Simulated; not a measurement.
# CuO2Bi2, HSE06: a self-consistent calculation at fixed positions

Program: an electronic-structure code (development build), plane waves with its own PAW datasets. The cell is a known structure type with other elements put in, at an estimated volume. It was generated, and needn't be a real material.

## Input

Lengths are in Å, energies in eV and positions fractional. Keys for the starting density, mixing and convergence are left out.

```yaml
crystal:
  lattice:
    - [0.0, 3.63850475, 0.0]
    - [3.63850475, 0.0, 0.0]
    - [1.81925187, 1.81925187, -6.65991714]
  atoms:
    - { symbol: Cu, position: [0.0, 0.0, 0.0], spin: 1.0 }
    - { symbol: O, position: [0.0, 0.5, 0.0], spin: 0.0 }
    - { symbol: O, position: [0.5, 0.0, 0.0], spin: 0.0 }
    - { symbol: Bi, position: [0.25, 0.75, 0.5], spin: 0.0 }
    - { symbol: Bi, position: [0.75, 0.25, 0.5], spin: 0.0 }
kpoints:
  mp_grid: { grid: [5, 5, 3], shift: [0, 0, 0] }
magnetization:
  spin_polarized: true
scf:
  occupations: { method: fermi_dirac }
hamiltonian:
  pseudopotentials: { kind: paw }
  xc: hse06
basis:
  ecutwfc: 420
```

## Result

- Free energy: -32547.6361 eV per cell, -6509.5272 eV per atom (its zero depends on the PAW datasets)
- Energy extrapolated to zero smearing: -32547.6180 eV per cell
- Valence electrons: 61
- k-points at the start of the run: 24
- Spin: collinear
- Total spin moment of the cell: about 2.0 μB

Electrons near each atom are the smooth valence density's integral over a sphere (radii in Å: Cu 1.40, O 0.95, Bi 1.40). The spheres may overlap, only waves up to 11 Å⁻¹ are summed, and the values aren't ionic charges. The spin moments are the program's own, from other spheres that don't overlap.

| Atom | Electrons | Spin moment, μB |
|---|---|---|
| Cu 1 | 19.87 | 0.69 |
| O 2 | 5.56 | 0.63 |
| O 3 | 5.56 | 0.63 |
| Bi 4 | 13.39 | 0.00 |
| Bi 5 | 13.39 | 0.00 |

Long-wave Fourier components of the smooth valence density, as its integral over the cell times exp(-iG·r), in electrons:

| h k l | d, Å | Re | Im |
|---|---|---|---|
| 0 0 1 | 6.660 | 3.54 | 0.00 |
| 0 1 0 | 3.510 | 15.3 | 0.00 |
| 0 1 1 | 3.510 | 15.3 | 0.00 |
| 1 0 0 | 3.510 | 15.3 | 0.00 |
| 1 0 1 | 3.510 | 15.3 | 0.00 |
| 0 0 2 | 3.330 | 42.1 | 0.00 |
| 0 1 2 | 2.814 | 14.0 | 0.00 |
| 0 1 -1 | 2.814 | 14.0 | 0.00 |
| 1 0 2 | 2.814 | 14.0 | 0.00 |
| 1 0 -1 | 2.814 | 14.0 | 0.00 |
| 1 -1 0 | 2.573 | -7.60 | 0.00 |
| 1 1 1 | 2.573 | -7.60 | 0.00 |
| 1 1 0 | 2.400 | 17.3 | 0.00 |
| 1 1 2 | 2.400 | 17.3 | 0.00 |

This state isn't known to be the ground state.
